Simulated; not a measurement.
# Tl6I2FO, a composed functional: a self-consistent calculation at fixed positions

Program: an electronic-structure code (development build), plane waves with its own PAW datasets. The cell is a crystal's, with a point defect. It was generated, and needn't be a real material.

## Input

Lengths are in Å, energies in eV and positions fractional. Keys for the starting density, mixing and convergence are left out.

```yaml
crystal:
  lattice:
    - [3.686003, 6.237038, -0.024137]
    - [-3.559489, 6.163995, -0.017687]
    - [-0.00574, -0.021489, 6.348323]
  atoms:
    - { symbol: Tl, position: [0.152571, 0.158127, 0.253453] }
    - { symbol: Tl, position: [0.858754, 0.323515, 0.785478] }
    - { symbol: Tl, position: [0.651564, 0.168151, 0.239578] }
    - { symbol: Tl, position: [0.901161, 0.824562, 0.779002] }
    - { symbol: Tl, position: [0.107683, 0.690308, 0.239262] }
    - { symbol: Tl, position: [0.31888, 0.837548, 0.713669] }
    - { symbol: I, position: [0.655632, 0.667256, 0.289849] }
    - { symbol: I, position: [0.367402, 0.260115, 0.760128] }
    - { symbol: F, position: [0.066773, 0.967804, 0.985237] }
    - { symbol: O, position: [0.947392, 0.010679, 0.511417] }
kpoints:
  mp_grid: { grid: [3, 3, 3], shift: [0.5, 0.5, 0.5] }
magnetization:
  spin_polarized: false
scf:
  occupations: { method: fermi_dirac }
  lower_state_search: "off"
hamiltonian:
  pseudopotentials: { kind: paw }
  xc: { exchange: r2scan, correlation: pbesol }
basis:
  ecutwfc: 500
```

## Result

- Free energy: -85296.0095 eV per cell, -8529.6009 eV per atom (its zero depends on the PAW datasets)
- Energy extrapolated to zero smearing: -85295.9407 eV per cell
- Valence electrons: 125
- k-points at the start of the run: 14
- Spin: not polarised

Electrons near each atom are the smooth valence density's integral over a sphere (radii in Å: Tl 1.40, I 1.40, F 0.96, O 0.95). The spheres may overlap, only waves up to 11 Å⁻¹ are summed, and the values aren't ionic charges.

| Atom | Electrons |
|---|---|
| Tl 1 | 11.18 |
| Tl 2 | 11.18 |
| Tl 3 | 11.18 |
| Tl 4 | 11.29 |
| Tl 5 | 11.21 |
| Tl 6 | 11.23 |
| I 7 | 15.10 |
| I 8 | 15.10 |
| F 9 | 6.78 |
| O 10 | 5.57 |

Long-wave Fourier components of the smooth valence density, as its integral over the cell times exp(-iG·r), in electrons:

| h k l | d, Å | Re | Im |
|---|---|---|---|
| 0 0 1 | 6.348 | 1.32 | 0.76 |
| 1 0 0 | 6.311 | 12.8 | -1.44 |
| 0 1 0 | 6.200 | 16.9 | -0.15 |
| 1 1 0 | 6.199 | 7.74 | -0.60 |
| 1 0 -1 | 4.487 | -4.69 | -4.14 |
| 1 0 1 | 4.465 | 15.8 | -1.33 |
| 1 1 -1 | 4.450 | 6.79 | 2.13 |
| 0 1 -1 | 4.440 | -7.76 | -8.96 |
| 0 1 1 | 4.431 | 9.71 | 1.05 |
| 1 1 1 | 4.420 | -3.49 | 5.34 |
| 1 -1 0 | 3.622 | 14.4 | -15.6 |
| 2 1 0 | 3.622 | 17.0 | 5.00 |
| 1 2 0 | 3.559 | 15.5 | 10.6 |
| 0 0 2 | 3.174 | -51.5 | 7.72 |

This state isn't known to be the ground state.
